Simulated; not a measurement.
# BNi3Sb, r2SCANh: a self-consistent calculation at fixed positions

Program: an electronic-structure code (development build), plane waves with its own PAW datasets. The cell is a known structure type with other elements put in, at an estimated volume. It was generated, and needn't be a real material.

## Input

Lengths are in Å, energies in eV and positions fractional. Keys for the starting density, mixing and convergence are left out.

```yaml
crystal:
  lattice:
    - [4.002188, 0.0, 0.0]
    - [0.0, 4.002188, 0.0]
    - [0.0, 0.0, 4.002188]
  atoms:
    - { symbol: B, position: [0.5, 0.5, 0.5] }
    - { symbol: Ni, position: [0.0, 0.5, 0.5], spin: 2.0 }
    - { symbol: Ni, position: [0.5, 0.0, 0.5], spin: -2.0 }
    - { symbol: Ni, position: [0.5, 0.5, 0.0], spin: 2.0 }
    - { symbol: Sb, position: [0.0, 0.0, 0.0] }
kpoints:
  mp_grid: { grid: [3, 3, 3], shift: [0, 0, 0] }
magnetization:
  spin_polarized: true
scf:
  occupations: { method: fermi_dirac }
hamiltonian:
  pseudopotentials: { kind: paw }
  xc: r2scanh
basis:
  ecutwfc: 500
```

## Result

The hybrid ran on the mesh above. Its free energy and density were then corrected to a 5×5×5 mesh, by adding the change that an r2SCAN run showed between the two meshes.

- Free energy: -24187.7019 eV per cell, -4837.5404 eV per atom (its zero depends on the PAW datasets)
- Valence electrons: 72
- k-points at the start of the run: 6
- Spin: collinear
- Total spin moment of the cell: about -0.5 μB

Electrons near each atom are the smooth valence density's integral over a sphere (radii in Å: B 1.15, Ni 1.38, Sb 1.40). The spheres may overlap, only waves up to 11 Å⁻¹ are summed, and the values aren't ionic charges. The spin moments are the program's own, from other spheres that don't overlap.

| Atom | Electrons | Spin moment, μB |
|---|---|---|
| B 1 | 3.10 | -0.03 |
| Ni 2 | 17.82 | -0.14 |
| Ni 3 | 17.82 | -0.14 |
| Ni 4 | 17.82 | -0.14 |
| Sb 5 | 12.99 | -0.02 |

Long-wave Fourier components of the smooth valence density, as its integral over the cell times exp(-iG·r), in electrons:

| h k l | d, Å | Re | Im |
|---|---|---|---|
| 0 0 1 | 4.002 | -6.43 | 0.00 |
| 0 1 0 | 4.002 | -6.43 | 0.00 |
| 1 0 0 | 4.002 | -6.43 | 0.00 |
| 0 1 1 | 2.830 | -3.64 | 0.00 |
| 0 1 -1 | 2.830 | -3.64 | 0.00 |
| 1 0 1 | 2.830 | -3.64 | 0.00 |
| 1 0 -1 | 2.830 | -3.64 | 0.00 |
| 1 1 0 | 2.830 | -3.64 | 0.00 |
| 1 -1 0 | 2.830 | -3.64 | 0.00 |
| 1 1 1 | 2.311 | 41.3 | 0.00 |
| 1 1 -1 | 2.311 | 41.3 | 0.00 |
| 1 -1 1 | 2.311 | 41.3 | 0.00 |
| 1 -1 -1 | 2.311 | 41.3 | 0.00 |
| 0 0 2 | 2.001 | 37.9 | 0.00 |

This state isn't known to be the ground state.
